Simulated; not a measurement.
# Ba2Cu2P2F2, PBE +U: a self-consistent calculation at fixed positions

Program: an electronic-structure code (development build), plane waves with its own PAW datasets. The cell is a known structure type with other elements put in, at an estimated volume. It was generated, and needn't be a real material.

## Input

Lengths are in Å, energies in eV and positions fractional. Keys for the starting density, mixing and convergence are left out.

```yaml
crystal:
  lattice:
    - [4.09545, 0.0, 0.0]
    - [0.0, 4.09545, 0.0]
    - [0.0, 0.0, 9.318879]
  atoms:
    - { symbol: Ba, position: [0.25, 0.25, 0.33177] }
    - { symbol: Ba, position: [0.75, 0.75, 0.66823] }
    - { symbol: Cu, position: [0.25, 0.75, 0.0], spin: 1, spin_axis: [0.59156, 0.0166, 0.80609] }
    - { symbol: Cu, position: [0.75, 0.25, 0.0], spin: 1, spin_axis: [0.53666, 0.54521, 0.644] }
    - { symbol: P, position: [0.75, 0.75, 0.1491] }
    - { symbol: P, position: [0.25, 0.25, 0.8509] }
    - { symbol: F, position: [0.25, 0.75, 0.5] }
    - { symbol: F, position: [0.75, 0.25, 0.5] }
kpoints:
  mp_grid: { grid: [5, 5, 2], shift: [0.0, 0.0, 0.0] }
magnetization:
  noncollinear: true
  spin_orbit: false
scf:
  occupations: { method: fermi_dirac }
hamiltonian:
  pseudopotentials: { kind: paw }
  xc: pbe
  hubbard:
    projectors: all-electron-ortho-atomic
    sites: [{ species: Cu, l: d, u_eff: 2.75 }]
total_charge: 1
basis:
  ecutwfc: 420
```

## Result

- Free energy: -28293.9714 eV per cell, -3536.7464 eV per atom (its zero depends on the PAW datasets)
- Energy extrapolated to zero smearing: -28293.8913 eV per cell
- Valence electrons: 81
- k-points at the start of the run: 50
- Spin: spinor wavefunctions, with every site's spin moment under 0.01 μB

Electrons near each atom are the smooth valence density's integral over a sphere (radii in Å: Ba 1.40, Cu 1.40, P 1.39, F 0.96). The spheres may overlap, only waves up to 11 Å⁻¹ are summed, and the values aren't ionic charges.

| Atom | Electrons |
|---|---|
| Ba 1 | 7.38 |
| Ba 2 | 7.38 |
| Cu 3 | 18.41 |
| Cu 4 | 18.41 |
| P 5 | 4.28 |
| P 6 | 4.28 |
| F 7 | 6.71 |
| F 8 | 6.71 |

Eigenvalues of the Hubbard occupation matrices (spin and orbital together):

- Cu 3 3d: 0.95 0.95 0.96 0.96 0.96 0.96 0.99 0.99 0.99 0.99
- Cu 4 3d: 0.95 0.95 0.96 0.96 0.96 0.96 0.99 0.99 0.99 0.99

Long-wave Fourier components of the smooth valence density, as its integral over the cell times exp(-iG·r), in electrons:

| h k l | d, Å | Re | Im |
|---|---|---|---|
| 0 0 1 | 9.319 | 19.8 | 0.00 |
| 0 0 2 | 4.659 | 38.2 | 0.00 |
| 0 1 1 | 3.749 | -4.33 | 0.00 |
| 0 1 -1 | 3.749 | 4.33 | 0.00 |
| 1 0 1 | 3.749 | -4.33 | 0.00 |
| 1 0 -1 | 3.749 | 4.33 | 0.00 |
| 0 0 3 | 3.106 | 21.9 | 0.00 |
| 0 1 2 | 3.076 | 9.65 | 0.00 |
| 0 1 -2 | 3.076 | -9.65 | 0.00 |
| 1 0 2 | 3.076 | 9.65 | 0.00 |
| 1 0 -2 | 3.076 | -9.65 | 0.00 |
| 1 1 0 | 2.896 | 29.8 | 0.00 |
| 1 -1 0 | 2.896 | -29.8 | 0.00 |
| 1 1 1 | 2.765 | 18.6 | 0.00 |

This state isn't known to be the ground state.
